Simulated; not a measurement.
# Ca2Cu2O8, RPBE: a self-consistent calculation at fixed positions

Program: an electronic-structure code (development build), plane waves with its own PAW datasets. The cell is a known structure type with other elements put in, at an estimated volume. It was generated, and needn't be a real material.

## Input

Lengths are in Å, energies in eV and positions fractional. Keys for the starting density, mixing and convergence are left out.

```yaml
crystal:
  lattice:
    - [0.0, 5.1726464, 0.0]
    - [5.1726464, 0.0, 0.0]
    - [2.5863227, 2.5863227, -5.65851062]
  atoms:
    - { symbol: Ca, position: [0.875, 0.625, 0.75] }
    - { symbol: Ca, position: [0.125, 0.375, 0.25] }
    - { symbol: Cu, position: [0.375, 0.125, 0.75] }
    - { symbol: Cu, position: [0.625, 0.875, 0.25] }
    - { symbol: O, position: [0.70276, 0.35746, 0.5812] }
    - { symbol: O, position: [0.85746, 0.71604, 0.0812] }
    - { symbol: O, position: [0.21604, 0.06134, 0.5812] }
    - { symbol: O, position: [0.56134, 0.20276, 0.0812] }
    - { symbol: O, position: [0.29724, 0.64254, 0.4188] }
    - { symbol: O, position: [0.14254, 0.28396, 0.9188] }
    - { symbol: O, position: [0.78396, 0.93866, 0.4188] }
    - { symbol: O, position: [0.43866, 0.79724, 0.9188] }
kpoints:
  mp_grid: { grid: [4, 4, 3], shift: [0.0, 0.0, 0.0] }
magnetization:
  spin_polarized: false
scf:
  occupations: { method: fermi_dirac }
  lower_state_search: "off"
hamiltonian:
  pseudopotentials: { kind: paw }
  xc: rpbe
basis:
  ecutwfc: 420
```

## Result

- Free energy: -21443.6291 eV per cell, -1786.9691 eV per atom (its zero depends on the PAW datasets)
- Energy extrapolated to zero smearing: -21443.3665 eV per cell
- Valence electrons: 106
- k-points at the start of the run: 26
- Spin: not polarised

Electrons near each atom are the smooth valence density's integral over a sphere (radii in Å: Ca 1.40, Cu 1.40, O 0.95). The spheres may overlap, only waves up to 11 Å⁻¹ are summed, and the values aren't ionic charges.

| Atom | Electrons |
|---|---|
| Ca 1 | 8.52 |
| Ca 2 | 8.52 |
| Cu 3 | 20.34 |
| Cu 4 | 20.34 |
| O 5 | 5.52 |
| O 6 | 5.52 |
| O 7 | 5.52 |
| O 8 | 5.52 |
| O 9 | 5.52 |
| O 10 | 5.52 |
| O 11 | 5.52 |
| O 12 | 5.52 |

Long-wave Fourier components of the smooth valence density, as its integral over the cell times exp(-iG·r), in electrons:

| h k l | d, Å | Re | Im |
|---|---|---|---|
| 0 1 0 | 4.705 | 16.9 | 0.00 |
| 1 0 0 | 4.705 | -16.9 | 0.00 |
| 0 1 1 | 4.705 | 16.9 | 0.00 |
| 1 0 1 | 4.705 | 16.9 | 0.00 |
| 1 1 2 | 3.072 | 40.6 | 0.00 |
| 1 -1 1 | 3.072 | 40.6 | 0.00 |
| 1 -1 -1 | 3.072 | -40.6 | 0.00 |
| 1 1 0 | 3.072 | -40.6 | 0.00 |
| 0 1 2 | 3.048 | -19.0 | 0.00 |
| 0 1 -1 | 3.048 | -19.0 | 0.00 |
| 1 0 2 | 3.048 | 19.0 | 0.00 |
| 1 0 -1 | 3.048 | -19.0 | 0.00 |
| 0 0 2 | 2.829 | -20.7 | 0.00 |
| 0 2 1 | 2.586 | 16.2 | 0.00 |

This state isn't known to be the ground state.
